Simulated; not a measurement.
# Cd2Sb2Ca, HSE06 with spin-orbit coupling: a self-consistent calculation at fixed positions

Program: an electronic-structure code (development build), plane waves with its own PAW datasets. The cell is strained, with displaced atoms. It was generated, and needn't be a real material.

## Input

Lengths are in Å, energies in eV and positions fractional. Keys for the starting density, mixing and convergence are left out.

```yaml
crystal:
  lattice:
    - [2.302798, 4.056104, -0.157706]
    - [-2.370951, 4.095452, -0.082776]
    - [-0.122445, -0.226885, 7.572136]
  atoms:
    - { symbol: Cd, position: [0.308696, 0.344995, 0.64117] }
    - { symbol: Cd, position: [0.65447, 0.705099, 0.344454] }
    - { symbol: Sb, position: [0.328164, 0.331532, 0.245694] }
    - { symbol: Sb, position: [0.662415, 0.631623, 0.762955] }
    - { symbol: Ca, position: [0.967553, 0.042136, 0.998706] }
kpoints:
  mp_grid: { grid: [3, 3, 1], shift: [0, 0, 0] }
magnetization:
  noncollinear: true
  spin_orbit: true
scf:
  occupations: { method: cold, width: 0.2297 }
hamiltonian:
  pseudopotentials: { kind: paw_fr }
  xc: hse06
basis:
  ecutwfc: 420
```

## Result

The hybrid ran on the mesh above. Its free energy and density were then corrected to a 5×5×3 mesh, by adding the change that a PBE run showed between the two meshes.

- Free energy: -31307.9286 eV per cell, -6261.5857 eV per atom (its zero depends on the PAW datasets)
- Valence electrons: 80
- k-points at the start of the run: 5
- Spin: spinor wavefunctions, with every site's spin moment under 0.01 μB

Electrons near each atom are the smooth valence density's integral over a sphere (radii in Å: Cd 1.40, Sb 1.40, Ca 1.40). The spheres may overlap, only waves up to 11 Å⁻¹ are summed, and the values aren't ionic charges.

| Atom | Electrons |
|---|---|
| Cd 1 | 18.72 |
| Cd 2 | 18.73 |
| Sb 3 | 13.27 |
| Sb 4 | 13.25 |
| Ca 5 | 8.35 |

Long-wave Fourier components of the smooth valence density, as its integral over the cell times exp(-iG·r), in electrons:

| h k l | d, Å | Re | Im |
|---|---|---|---|
| 0 0 1 | 7.559 | -11.8 | -0.93 |
| 0 1 0 | 4.084 | -19.6 | -1.24 |
| 1 1 0 | 4.070 | -21.2 | -0.98 |
| 1 0 0 | 4.020 | -18.8 | -0.61 |
| 0 0 2 | 3.780 | -23.2 | 0.45 |
| 1 1 -1 | 3.676 | 17.3 | -6.44 |
| 1 0 -1 | 3.638 | 10.5 | 1.32 |
| 0 1 -1 | 3.595 | 7.92 | 3.39 |
| 0 1 1 | 3.591 | 18.1 | -6.44 |
| 1 1 1 | 3.497 | 15.5 | 1.72 |
| 1 0 1 | 3.467 | 16.8 | 5.93 |
| 1 1 -2 | 2.856 | -4.71 | 2.65 |
| 1 0 -2 | 2.837 | 40.6 | 2.48 |
| 0 1 -2 | 2.776 | 40.4 | -5.72 |

This state isn't known to be the ground state.
